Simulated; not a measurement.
# Sb2Ag2La2, PBE: a self-consistent calculation at fixed positions

Program: an electronic-structure code (development build), plane waves with its own PAW datasets. The cell is a known structure type with other elements put in, then strained and with its atoms displaced. It was generated, and needn't be a real material.

## Input

Lengths are in Å, energies in eV and positions fractional. Keys for the starting density, mixing and convergence are left out.

```yaml
crystal:
  lattice:
    - [2.418455, 4.184343, -0.011186]
    - [-2.270185, 4.098739, 0.051862]
    - [-0.114591, 0.042683, 8.474389]
  atoms:
    - { symbol: Sb, position: [0.307027, 0.32773, 0.254522] }
    - { symbol: Sb, position: [0.667419, 0.631484, 0.764121] }
    - { symbol: Ag, position: [0.355381, 0.350228, 0.715701] }
    - { symbol: Ag, position: [0.658916, 0.651619, 0.231873] }
    - { symbol: La, position: [0.040698, 0.99813, 0.000326] }
    - { symbol: La, position: [0.030208, 0.964927, 0.507817] }
kpoints:
  mp_grid: { grid: [4, 5, 2], shift: [0.0, 0.0, 0.5] }
magnetization:
  spin_polarized: false
scf:
  occupations: { method: fermi_dirac }
  lower_state_search: "off"
hamiltonian:
  pseudopotentials: { kind: paw }
  xc: pbe
basis:
  ecutwfc: 420
```

## Result

- Free energy: -40654.2624 eV per cell, -6775.7104 eV per atom (its zero depends on the PAW datasets)
- Energy extrapolated to zero smearing: -40654.1880 eV per cell
- Valence electrons: 90
- k-points at the start of the run: 20
- Spin: not polarised

Electrons near each atom are the smooth valence density's integral over a sphere (radii in Å: Sb 1.40, Ag 1.40, La 1.40). The spheres may overlap, only waves up to 11 Å⁻¹ are summed, and the values aren't ionic charges.

| Atom | Electrons |
|---|---|
| Sb 1 | 13.22 |
| Sb 2 | 13.27 |
| Ag 3 | 18.21 |
| Ag 4 | 18.16 |
| La 5 | 8.18 |
| La 6 | 8.17 |

Long-wave Fourier components of the smooth valence density, as its integral over the cell times exp(-iG·r), in electrons:

| h k l | d, Å | Re | Im |
|---|---|---|---|
| 0 0 1 | 8.472 | -0.96 | 0.10 |
| 0 0 2 | 4.236 | -38.5 | -7.91 |
| 1 0 0 | 4.143 | -15.0 | -2.73 |
| 1 1 0 | 4.139 | -8.42 | -3.11 |
| 0 1 0 | 4.015 | -18.3 | -0.14 |
| 1 0 -1 | 3.749 | -3.78 | 6.73 |
| 1 1 1 | 3.735 | -9.14 | -1.63 |
| 1 1 -1 | 3.704 | 9.11 | -12.6 |
| 1 0 1 | 3.694 | 4.96 | 2.41 |
| 0 1 1 | 3.669 | 6.62 | 1.76 |
| 0 1 -1 | 3.589 | -5.58 | 5.47 |
| 1 0 -2 | 2.990 | 31.4 | -5.74 |
| 1 1 2 | 2.976 | 27.2 | 2.56 |
| 0 1 2 | 2.957 | 28.7 | 4.52 |

This state isn't known to be the ground state.
